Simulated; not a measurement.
# B3LiCa4N6, PBE: a self-consistent calculation at fixed positions

Program: an electronic-structure code (development build), plane waves with its own PAW datasets. The cell matches entry 8103446 of the Crystallography Open Database, at 1.015 times its volume per atom.

## Input

Lengths are in Å, energies in eV and positions fractional. Keys for the starting density, mixing and convergence are left out.

```yaml
crystal:
  lattice:
    - [-3.574761, 3.574761, 3.574761]
    - [3.574761, -3.574761, 3.574761]
    - [3.574761, 3.574761, -3.574761]
  atoms:
    - { symbol: B, position: [0.0, 0.5, 0.5] }
    - { symbol: B, position: [0.5, 0.0, 0.5] }
    - { symbol: B, position: [0.5, 0.5, 0.0] }
    - { symbol: Li, position: [0.0, 0.0, 0.0] }
    - { symbol: Ca, position: [0.5, 0.5, 0.5] }
    - { symbol: Ca, position: [0.5, 0.0, 0.0] }
    - { symbol: Ca, position: [0.0, 0.0, 0.5] }
    - { symbol: Ca, position: [0.0, 0.5, 0.0] }
    - { symbol: "N", position: [0.0, 0.313, 0.313] }
    - { symbol: "N", position: [0.313, 0.0, 0.313] }
    - { symbol: "N", position: [0.0, 0.687, 0.687] }
    - { symbol: "N", position: [0.687, 0.0, 0.687] }
    - { symbol: "N", position: [0.313, 0.313, 0.0] }
    - { symbol: "N", position: [0.687, 0.687, 0.0] }
kpoints:
  mp_grid: { grid: [4, 4, 4], shift: [0.0, 0.0, 0.0] }
magnetization:
  spin_polarized: false
scf:
  occupations: { method: fermi_dirac }
  lower_state_search: "off"
hamiltonian:
  pseudopotentials: { kind: paw }
  xc: pbe
basis:
  ecutwfc: 420
```

## Result

- Free energy: -10259.9690 eV per cell, -732.8549 eV per atom (its zero depends on the PAW datasets)
- Energy extrapolated to zero smearing: -10259.9690 eV per cell
- Valence electrons: 82
- k-points at the start of the run: 8
- Spin: not polarised

Electrons near each atom are the smooth valence density's integral over a sphere (radii in Å: B 1.15, Li 1.40, Ca 1.40, N 1.02). The spheres may overlap, only waves up to 11 Å⁻¹ are summed, and the values aren't ionic charges.

| Atom | Electrons |
|---|---|
| B 1 | 4.48 |
| B 2 | 4.48 |
| B 3 | 4.48 |
| Li 4 | 3.09 |
| Ca 5 | 8.50 |
| Ca 6 | 8.50 |
| Ca 7 | 8.50 |
| Ca 8 | 8.50 |
| N 9 | 5.10 |
| N 10 | 5.10 |
| N 11 | 5.10 |
| N 12 | 5.10 |
| N 13 | 5.10 |
| N 14 | 5.10 |

Long-wave Fourier components of the smooth valence density, as its integral over the cell times exp(-iG·r), in electrons:

| h k l | d, Å | Re | Im |
|---|---|---|---|
| 0 0 1 | 5.056 | 2.41 | 0.00 |
| 0 1 0 | 5.056 | 2.41 | 0.00 |
| 0 1 -1 | 5.056 | 2.41 | 0.00 |
| 1 0 0 | 5.056 | 2.41 | 0.00 |
| 1 0 -1 | 5.056 | 2.41 | 0.00 |
| 1 -1 0 | 5.056 | 2.41 | 0.00 |
| 1 1 -1 | 3.575 | -8.44 | 0.00 |
| 1 -1 1 | 3.575 | -8.44 | 0.00 |
| 1 -1 -1 | 3.575 | -8.44 | 0.00 |
| 0 1 1 | 2.919 | -9.66 | 0.00 |
| 0 1 -2 | 2.919 | -9.66 | 0.00 |
| 0 2 -1 | 2.919 | -9.66 | 0.00 |
| 1 0 1 | 2.919 | -9.66 | 0.00 |
| 1 0 -2 | 2.919 | -9.66 | 0.00 |

This state isn't known to be the ground state.
